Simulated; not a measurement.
# Sb4N4O2, a composed functional: a self-consistent calculation at fixed positions

Program: an electronic-structure code (development build), plane waves with its own PAW datasets. The cell is a known structure type with other elements put in, then strained and with its atoms displaced. It was generated, and needn't be a real material.

## Input

Lengths are in Å, energies in eV and positions fractional. Keys for the starting density, mixing and convergence are left out.

```yaml
crystal:
  lattice:
    - [5.253569, 3.182595, -0.028224]
    - [5.309387, -3.273174, 0.002556]
    - [0.014064, 0.027366, -5.819951]
  atoms:
    - { symbol: Sb, position: [0.304809, 0.042259, 0.630802] }
    - { symbol: Sb, position: [0.671919, 0.926034, 0.164404] }
    - { symbol: Sb, position: [0.946877, 0.708107, 0.649221] }
    - { symbol: Sb, position: [0.007418, 0.342548, 0.145757] }
    - { symbol: "N", position: [0.370037, 0.05756, 0.303303] }
    - { symbol: "N", position: [0.685182, 0.96484, 0.781201] }
    - { symbol: "N", position: [0.950069, 0.615749, 0.319968] }
    - { symbol: "N", position: [0.006636, 0.343965, 0.805771] }
    - { symbol: O, position: [0.255254, 0.747627, 0.774796] }
    - { symbol: O, position: [0.716323, 0.256194, 0.239993] }
kpoints:
  mp_grid: { grid: [2, 2, 2], shift: [0, 0, 0] }
magnetization:
  spin_polarized: false
scf:
  occupations: { method: fermi_dirac }
hamiltonian:
  pseudopotentials: { kind: paw }
  xc:
    exchange: pbe
    correlation: pbe
    exx: { coeff: 0.405, omega: 0.312 }
basis:
  ecutwfc: 420
```

## Result

The hybrid ran on the mesh above. Its free energy and density were then corrected to a 4×3×3 mesh, by adding the change that a PBE run showed between the two meshes.

- Free energy: -28619.9215 eV per cell, -2861.9922 eV per atom (its zero depends on the PAW datasets)
- Valence electrons: 92
- k-points at the start of the run: 8
- Spin: not polarised

Electrons near each atom are the smooth valence density's integral over a sphere (radii in Å: Sb 1.40, N 1.02, O 0.95). The spheres may overlap, only waves up to 11 Å⁻¹ are summed, and the values aren't ionic charges.

| Atom | Electrons |
|---|---|
| Sb 1 | 13.18 |
| Sb 2 | 13.45 |
| Sb 3 | 13.52 |
| Sb 4 | 13.45 |
| N 5 | 5.12 |
| N 6 | 4.94 |
| N 7 | 5.11 |
| N 8 | 4.82 |
| O 9 | 5.57 |
| O 10 | 5.55 |

Long-wave Fourier components of the smooth valence density, as its integral over the cell times exp(-iG·r), in electrons:

| h k l | d, Å | Re | Im |
|---|---|---|---|
| 0 0 1 | 5.820 | -1.60 | -1.07 |
| 0 1 0 | 5.551 | 15.3 | 2.40 |
| 1 0 0 | 5.466 | 16.2 | 4.74 |
| 1 1 0 | 5.281 | -32.7 | -1.95 |
| 0 1 -1 | 4.028 | 12.0 | -11.0 |
| 1 0 1 | 4.005 | 17.7 | 13.5 |
| 0 1 1 | 4.005 | -19.9 | -5.37 |
| 1 0 -1 | 3.963 | -16.2 | 6.16 |
| 1 1 1 | 3.921 | 0.52 | 3.51 |
| 1 1 -1 | 3.901 | 3.65 | -7.25 |
| 1 -1 0 | 3.227 | -20.2 | -2.00 |
| 1 2 0 | 3.113 | -30.4 | -0.88 |
| 2 1 0 | 3.069 | -27.6 | -5.54 |
| 0 0 2 | 2.910 | -28.8 | -23.3 |

This state isn't known to be the ground state.
